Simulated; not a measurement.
# SrBi2O6, PBE: a self-consistent calculation at fixed positions

Program: an electronic-structure code (development build), plane waves with its own PAW datasets. The cell is disordered. It was generated, and needn't be a real material.

## Input

Lengths are in Å, energies in eV and positions fractional. Keys for the starting density, mixing and convergence are left out.

```yaml
crystal:
  lattice:
    - [3.545668, -1.117994, -3.751824]
    - [0.227187, 6.547788, -0.206585]
    - [1.674935, 0.201525, 4.613901]
  atoms:
    - { symbol: Sr, position: [0.180419, 0.012936, 0.69247] }
    - { symbol: Bi, position: [0.757787, 0.762451, 0.995659] }
    - { symbol: Bi, position: [0.123044, 0.353333, 0.161367] }
    - { symbol: O, position: [0.329372, 0.71638, 0.398992] }
    - { symbol: O, position: [0.772444, 0.474413, 0.670606] }
    - { symbol: O, position: [0.240895, 0.610908, 0.848737] }
    - { symbol: O, position: [0.72087, 0.430896, 0.258515] }
    - { symbol: O, position: [0.535969, 0.968926, 0.320973] }
    - { symbol: O, position: [0.42688, 0.432524, 0.723848] }
kpoints:
  mp_grid: { grid: [4, 3, 4], shift: [0.0, 0.0, 0.5] }
magnetization:
  spin_polarized: false
scf:
  occupations: { method: fermi_dirac, width: 0.0237 }
  lower_state_search: "off"
hamiltonian:
  pseudopotentials: { kind: paw }
  xc: pbe
basis:
  ecutwfc: 420
```

## Result

- Free energy: -31727.5458 eV per cell, -3525.2829 eV per atom (its zero depends on the PAW datasets)
- Energy extrapolated to zero smearing: -31727.5432 eV per cell
- Valence electrons: 76
- k-points at the start of the run: 24
- Spin: not polarised

Electrons near each atom are the smooth valence density's integral over a sphere (radii in Å: Sr 1.40, Bi 1.40, O 0.95). The spheres may overlap, only waves up to 11 Å⁻¹ are summed, and the values aren't ionic charges.

| Atom | Electrons |
|---|---|
| Sr 1 | 7.99 |
| Bi 2 | 12.53 |
| Bi 3 | 12.57 |
| O 4 | 5.34 |
| O 5 | 5.33 |
| O 6 | 5.40 |
| O 7 | 5.35 |
| O 8 | 5.34 |
| O 9 | 5.37 |

Long-wave Fourier components of the smooth valence density, as its integral over the cell times exp(-iG·r), in electrons:

| h k l | d, Å | Re | Im |
|---|---|---|---|
| 0 1 0 | 6.454 | -14.5 | 6.57 |
| 1 0 0 | 4.653 | -1.28 | -3.54 |
| 0 0 1 | 4.387 | 6.82 | -1.84 |
| 1 0 -1 | 4.299 | 3.95 | 6.82 |
| 1 -1 0 | 4.130 | 4.58 | 4.53 |
| 1 -1 -1 | 3.763 | -0.54 | -2.14 |
| 0 1 -1 | 3.730 | 0.04 | 4.84 |
| 0 1 1 | 3.535 | -8.61 | 2.71 |
| 1 1 0 | 3.497 | -7.43 | -7.54 |
| 1 1 -1 | 3.418 | -11.0 | -5.89 |
| 0 2 0 | 3.227 | 5.45 | 12.3 |
| 1 -2 0 | 2.898 | 1.68 | -1.53 |
| 1 -2 -1 | 2.720 | -5.07 | -20.1 |
| 0 2 -1 | 2.674 | -18.5 | -5.66 |

This state isn't known to be the ground state.
